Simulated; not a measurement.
# Se4VMo2, r2SCAN: a self-consistent calculation at fixed positions

Program: an electronic-structure code (development build), plane waves with its own PAW datasets. The cell is a known structure type with other elements put in, at an estimated volume. It was generated, and needn't be a real material.

## Input

Lengths are in Å, energies in eV and positions fractional. Keys for the starting density, mixing and convergence are left out.

```yaml
crystal:
  lattice:
    - [0.0, 3.363023, 0.0]
    - [6.182517, 0.0, 0.0]
    - [-2.783401, 1.681512, -6.056227]
  atoms:
    - { symbol: Se, position: [0.3675, 0.9726, 0.265] }
    - { symbol: Se, position: [0.6325, 0.0274, 0.735] }
    - { symbol: V, position: [0.0, 0.0, 0.0] }
    - { symbol: Se, position: [0.8938, 0.4493, 0.2124] }
    - { symbol: Se, position: [0.1062, 0.5507, 0.7876] }
    - { symbol: Mo, position: [0.2561, 0.6904, 0.4878] }
    - { symbol: Mo, position: [0.7439, 0.3096, 0.5122] }
kpoints:
  mp_grid: { grid: [6, 3, 3], shift: [0.5, 0.5, 0.0] }
magnetization:
  spin_polarized: false
scf:
  occupations: { method: fermi_dirac }
  lower_state_search: "off"
hamiltonian:
  pseudopotentials: { kind: paw }
  xc: r2scan
basis:
  ecutwfc: 500
```

## Result

- Free energy: -34768.6670 eV per cell, -4966.9524 eV per atom (its zero depends on the PAW datasets)
- Energy extrapolated to zero smearing: -34768.5784 eV per cell
- Valence electrons: 105
- k-points at the start of the run: 27
- Spin: not polarised

Electrons near each atom are the smooth valence density's integral over a sphere (radii in Å: Se 1.40, V 1.40, Mo 1.40). The spheres may overlap, only waves up to 11 Å⁻¹ are summed, and the values aren't ionic charges.

| Atom | Electrons |
|---|---|
| Se 1 | 15.29 |
| Se 2 | 15.29 |
| V 3 | 12.34 |
| Se 4 | 15.36 |
| Se 5 | 15.36 |
| Mo 6 | 12.80 |
| Mo 7 | 12.80 |

Long-wave Fourier components of the smooth valence density, as its integral over the cell times exp(-iG·r), in electrons:

| h k l | d, Å | Re | Im |
|---|---|---|---|
| 0 0 1 | 6.056 | -8.22 | 0.00 |
| 0 1 0 | 5.618 | 3.68 | 0.00 |
| 0 1 -1 | 5.391 | 12.8 | 0.00 |
| 0 1 1 | 3.461 | 6.31 | 0.00 |
| 0 1 -2 | 3.303 | 6.26 | 0.00 |
| 1 0 0 | 3.240 | 10.7 | 0.00 |
| 1 0 1 | 3.240 | 10.7 | 0.00 |
| 0 2 -1 | 3.087 | 2.70 | 0.00 |
| 0 0 2 | 3.028 | -17.3 | 0.00 |
| 1 1 0 | 2.953 | -0.88 | 0.00 |
| 1 -1 1 | 2.953 | -0.88 | 0.00 |
| 0 2 0 | 2.809 | 33.9 | 0.00 |
| 0 2 -2 | 2.696 | -40.9 | 0.00 |
| 1 1 1 | 2.680 | -39.5 | 0.00 |

This state isn't known to be the ground state.
